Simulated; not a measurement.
# Lu7Te2Pd2, a composed functional: a self-consistent calculation at fixed positions

Program: an electronic-structure code (development build), plane waves with its own PAW datasets. The cell matches entry 4344166 of the Crystallography Open Database, at 0.990 times its volume per atom.

## Input

Lengths are in Å, energies in eV and positions fractional. Keys for the starting density, mixing and convergence are left out.

```yaml
crystal:
  lattice:
    - [-1.935341, 7.568762, 4.70783]
    - [3.870682, 0.0, 0.0]
    - [1.935341, 7.568762, -4.70783]
  atoms:
    - { symbol: Lu, position: [0.0008, 0.0008, 0.9992] }
    - { symbol: Te, position: [0.2673, 0.7673, 0.7327] }
    - { symbol: Lu, position: [0.9094, 0.2657, 0.378] }
    - { symbol: Lu, position: [0.622, 0.2657, 0.0906] }
    - { symbol: Pd, position: [0.696, 0.9325, 0.831] }
    - { symbol: Pd, position: [0.169, 0.9325, 0.304] }
    - { symbol: Lu, position: [0.3102, 0.6267, 0.0568] }
    - { symbol: Lu, position: [0.9432, 0.6267, 0.6898] }
    - { symbol: Lu, position: [0.2868, 0.4172, 0.4524] }
    - { symbol: Lu, position: [0.5476, 0.4172, 0.7132] }
    - { symbol: Te, position: [0.6611, 0.6611, 0.3389] }
kpoints:
  mp_grid: { grid: [3, 5, 3], shift: [0.0, 0.5, 0.0] }
magnetization:
  spin_polarized: false
scf:
  occupations: { method: gaussian, width: 0.0361 }
  lower_state_search: "off"
hamiltonian:
  pseudopotentials: { kind: paw }
  xc: { exchange: { rpw86: 0.63, pbe: 0.37 }, correlation: pbe }
basis:
  ecutwfc: 420
```

## Result

- Free energy: -131472.4022 eV per cell, -11952.0366 eV per atom (its zero depends on the PAW datasets)
- Energy extrapolated to zero smearing: -131472.3986 eV per cell
- Valence electrons: 243
- k-points at the start of the run: 16
- Spin: not polarised

Electrons near each atom are the smooth valence density's integral over a sphere (radii in Å: Lu 1.40, Te 1.40, Pd 1.40). The spheres may overlap, only waves up to 11 Å⁻¹ are summed, and the values aren't ionic charges.

| Atom | Electrons |
|---|---|
| Lu 1 | 22.76 |
| Te 2 | 14.31 |
| Lu 3 | 22.85 |
| Lu 4 | 22.85 |
| Pd 5 | 17.44 |
| Pd 6 | 17.44 |
| Lu 7 | 22.90 |
| Lu 8 | 22.90 |
| Lu 9 | 22.91 |
| Lu 10 | 22.91 |
| Te 11 | 14.32 |

Long-wave Fourier components of the smooth valence density, as its integral over the cell times exp(-iG·r), in electrons:

| h k l | d, Å | Re | Im |
|---|---|---|---|
| 0 0 1 | 7.995 | 5.12 | 1.69 |
| 1 0 0 | 7.995 | 5.12 | -1.69 |
| 1 0 1 | 7.569 | -26.0 | 0.00 |
| 1 0 -1 | 4.708 | 2.24 | 16.2 |
| 1 0 2 | 4.447 | 2.61 | -1.79 |
| 2 0 1 | 4.447 | 2.61 | 1.79 |
| 0 0 2 | 3.998 | -6.59 | 6.40 |
| 2 0 0 | 3.998 | -6.59 | -6.40 |
| 2 0 2 | 3.784 | -9.15 | 0.00 |
| 0 1 1 | 3.750 | 8.30 | 0.00 |
| 1 -1 0 | 3.750 | 8.30 | 0.00 |
| 0 1 0 | 3.580 | -24.4 | 1.33 |
| 1 -1 -1 | 3.580 | -24.4 | 1.33 |
| 0 1 2 | 3.236 | 11.1 | -0.68 |

This state isn't known to be the ground state.
